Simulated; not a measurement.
# PrOs2Si2, PBE: a self-consistent calculation at fixed positions

Program: an electronic-structure code (development build), plane waves with its own PAW datasets. The cell is a known structure type with other elements put in, then strained and with its atoms displaced. It was generated, and needn't be a real material.

## Input

Lengths are in Å, energies in eV and positions fractional. Keys for the starting density, mixing and convergence are left out.

```yaml
crystal:
  lattice:
    - [0.003364, 4.062227, 0.091182]
    - [4.134969, 0.003364, 0.086452]
    - [1.967872, 1.925958, -4.6703]
  atoms:
    - { symbol: Pr, position: [0.921136, 0.985485, 0.018123] }
    - { symbol: Os, position: [0.721024, 0.245079, 0.495562] }
    - { symbol: Os, position: [0.260391, 0.78425, 0.512962] }
    - { symbol: Si, position: [0.267131, 0.325968, 0.29656] }
    - { symbol: Si, position: [0.578511, 0.706324, 0.722324] }
kpoints:
  mp_grid: { grid: [5, 5, 4], shift: [0.5, 0.0, 0.0] }
magnetization:
  spin_polarized: false
scf:
  occupations: { method: fermi_dirac }
  lower_state_search: "off"
hamiltonian:
  pseudopotentials: { kind: paw }
  xc: pbe
basis:
  ecutwfc: 420
```

## Result

- Free energy: -30973.8667 eV per cell, -6194.7733 eV per atom (its zero depends on the PAW datasets)
- Energy extrapolated to zero smearing: -30973.6938 eV per cell
- Valence electrons: 53
- k-points at the start of the run: 51
- Spin: not polarised

Electrons near each atom are the smooth valence density's integral over a sphere (radii in Å: Pr 1.40, Os 1.40, Si 1.40). The spheres may overlap, only waves up to 11 Å⁻¹ are summed, and the values aren't ionic charges.

| Atom | Electrons |
|---|---|
| Pr 1 | 10.55 |
| Os 2 | 15.63 |
| Os 3 | 15.70 |
| Si 4 | 4.83 |
| Si 5 | 5.23 |

Long-wave Fourier components of the smooth valence density, as the integral over the cell of the density times exp(-iG·r), in electrons:

| h k l | d, Å | Re | Im |
|---|---|---|---|
| 0 0 1 | 4.752 | -17.5 | -0.28 |
| 0 1 0 | 3.849 | 8.98 | 0.59 |
| 1 0 0 | 3.795 | 1.97 | 2.43 |
| 0 1 1 | 3.732 | 0.45 | 0.78 |
| 1 0 1 | 3.674 | 8.45 | 1.82 |
| 1 1 1 | 2.896 | -10.4 | 4.17 |
| 1 -1 0 | 2.895 | -11.0 | 0.66 |
| 0 1 -1 | 2.567 | 4.46 | 0.88 |
| 1 0 -1 | 2.554 | 5.56 | 3.20 |
| 1 1 0 | 2.543 | 17.4 | 1.45 |
| 1 -1 -1 | 2.475 | 17.7 | 4.43 |
| 1 -1 1 | 2.470 | 17.6 | 2.53 |
| 0 1 2 | 2.465 | 8.10 | -1.20 |
| 1 0 2 | 2.445 | 1.31 | 1.42 |

This state isn't known to be the ground state. Spin polarisation was switched off, and a magnetic state may lie much lower.
